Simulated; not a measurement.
# B3BiO6, a composed functional: a self-consistent calculation at fixed positions

Program: an electronic-structure code (development build), plane waves with its own PAW datasets. The cell is strained, with displaced atoms. It was generated, and needn't be a real material.

## Input

Lengths are in Å, energies in eV and positions fractional. Keys for the starting density, mixing and convergence are left out.

```yaml
crystal:
  lattice:
    - [3.467502, 2.438193, 4.9e-05]
    - [3.463554, -2.432565, 0.003235]
    - [1.703885, 0.005385, -6.091923]
  atoms:
    - { symbol: B, position: [0.706968, 0.291268, 0.497923] }
    - { symbol: B, position: [0.305188, 0.194459, 0.309551] }
    - { symbol: B, position: [0.799271, 0.692968, 0.696402] }
    - { symbol: Bi, position: [0.003352, 0.992883, 0.000357] }
    - { symbol: O, position: [0.394639, 0.311165, 0.453325] }
    - { symbol: O, position: [0.688139, 0.599492, 0.547975] }
    - { symbol: O, position: [0.502361, 0.086297, 0.125002] }
    - { symbol: O, position: [0.920146, 0.499401, 0.872605] }
    - { symbol: O, position: [0.796569, 0.024034, 0.68832] }
    - { symbol: O, position: [0.968921, 0.200661, 0.315369] }
kpoints:
  mp_grid: { grid: [5, 5, 3], shift: [0.0, 0.0, 0.5] }
magnetization:
  spin_polarized: false
scf:
  occupations: { method: cold, width: 0.0854 }
  lower_state_search: "off"
hamiltonian:
  pseudopotentials: { kind: paw }
  xc: { exchange: { rpbe: 0.11, slater: 0.89 }, correlation: lda }
basis:
  ecutwfc: 420
```

## Result

- Free energy: -15937.8969 eV per cell, -1593.7897 eV per atom (its zero depends on the PAW datasets)
- Energy extrapolated to zero smearing: -15937.8969 eV per cell
- Valence electrons: 60
- k-points at the start of the run: 38
- Spin: not polarised

Electrons near each atom are the smooth valence density's integral over a sphere (radii in Å: B 1.15, Bi 1.40, O 0.95). The spheres may overlap, only waves up to 11 Å⁻¹ are summed, and the values aren't ionic charges.

| Atom | Electrons |
|---|---|
| B 1 | 5.79 |
| B 2 | 5.67 |
| B 3 | 5.79 |
| Bi 4 | 12.93 |
| O 5 | 6.11 |
| O 6 | 6.10 |
| O 7 | 5.94 |
| O 8 | 5.96 |
| O 9 | 6.01 |
| O 10 | 6.02 |

Long-wave Fourier components of the smooth valence density, as the integral over the cell of the density times exp(-iG·r), in electrons:

| h k l | d, Å | Re | Im |
|---|---|---|---|
| 0 0 1 | 6.093 | 1.17 | 0.14 |
| 1 0 0 | 3.937 | 9.18 | 11.4 |
| 0 1 0 | 3.933 | 9.14 | -11.1 |
| 1 0 1 | 3.577 | 2.19 | 1.44 |
| 0 1 1 | 3.570 | 2.03 | -1.20 |
| 1 1 0 | 3.338 | 0.92 | 0.45 |
| 1 1 1 | 3.329 | 1.50 | 0.09 |
| 0 1 -1 | 3.090 | 20.1 | 8.09 |
| 1 0 -1 | 3.090 | 19.8 | -7.70 |
| 0 0 2 | 3.046 | 8.47 | 0.14 |
| 1 1 -1 | 2.643 | 3.54 | 0.69 |
| 1 1 2 | 2.630 | 9.67 | 0.02 |
| 1 0 2 | 2.620 | 3.75 | 6.66 |
| 0 1 2 | 2.616 | 3.82 | -6.71 |

This state isn't known to be the ground state.
